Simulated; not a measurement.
# Ir2B2Ba, PBE with spin-orbit coupling: a self-consistent calculation at fixed positions

Program: an electronic-structure code (development build), plane waves with its own PAW datasets. The cell matches entry 7209455 of the Crystallography Open Database, at 1.008 times its volume per atom.

## Input

Lengths are in Å, energies in eV and positions fractional. Keys for the starting density, mixing and convergence are left out.

```yaml
crystal:
  lattice:
    - [0.0, 3.944917, 0.0]
    - [3.944917, 0.0, 0.0]
    - [1.972458, 1.972458, -5.717873]
  atoms:
    - { symbol: Ir, position: [0.75, 0.25, 0.5], spin: 1, spin_axis: [0.31004, 0.31004, -0.89875] }
    - { symbol: Ir, position: [0.25, 0.75, 0.5], spin: 1, spin_axis: [0.31004, 0.31004, -0.89875] }
    - { symbol: B, position: [0.375, 0.375, 0.25] }
    - { symbol: B, position: [0.625, 0.625, 0.75] }
    - { symbol: Ba, position: [0.0, 0.0, 0.0] }
kpoints:
  mp_grid: { grid: [5, 5, 3], shift: [0.5, 0.5, 0.0] }
magnetization:
  noncollinear: true
  spin_orbit: true
scf:
  occupations: { method: fermi_dirac }
hamiltonian:
  pseudopotentials: { kind: paw_fr }
  xc: pbe
basis:
  ecutwfc: 420
```

## Result

- Free energy: -30199.8577 eV per cell, -6039.9715 eV per atom (its zero depends on the PAW datasets)
- Energy extrapolated to zero smearing: -30199.8026 eV per cell
- Valence electrons: 50
- k-points at the start of the run: 24
- Spin: spinor wavefunctions, with every site's spin moment under 0.01 μB

Electrons near each atom are the smooth valence density's integral over a sphere (radii in Å: Ir 1.40, B 1.15, Ba 1.40). The spheres may overlap, only waves up to 11 Å⁻¹ are summed, and the values aren't ionic charges.

| Atom | Electrons |
|---|---|
| Ir 1 | 15.85 |
| Ir 2 | 15.85 |
| B 3 | 2.44 |
| B 4 | 2.44 |
| Ba 5 | 7.44 |

Long-wave Fourier components of the smooth valence density, as its integral over the cell times exp(-iG·r), in electrons:

| h k l | d, Å | Re | Im |
|---|---|---|---|
| 0 0 1 | 5.718 | -21.9 | 0.00 |
| 0 1 0 | 3.729 | 2.32 | 0.00 |
| 1 0 0 | 3.729 | 2.32 | 0.00 |
| 0 1 1 | 3.729 | 2.32 | 0.00 |
| 1 0 1 | 3.729 | 2.32 | 0.00 |
| 0 0 2 | 2.859 | 19.4 | 0.00 |
| 1 -1 0 | 2.789 | -13.0 | 0.00 |
| 1 1 1 | 2.789 | -13.0 | 0.00 |
| 0 1 -1 | 2.741 | 4.34 | 0.00 |
| 1 0 -1 | 2.741 | 4.34 | 0.00 |
| 0 1 2 | 2.741 | 4.34 | 0.00 |
| 1 0 2 | 2.741 | 4.34 | 0.00 |
| 1 1 0 | 2.507 | 18.4 | 0.00 |
| 1 -1 1 | 2.507 | 18.4 | 0.00 |

This state isn't known to be the ground state.
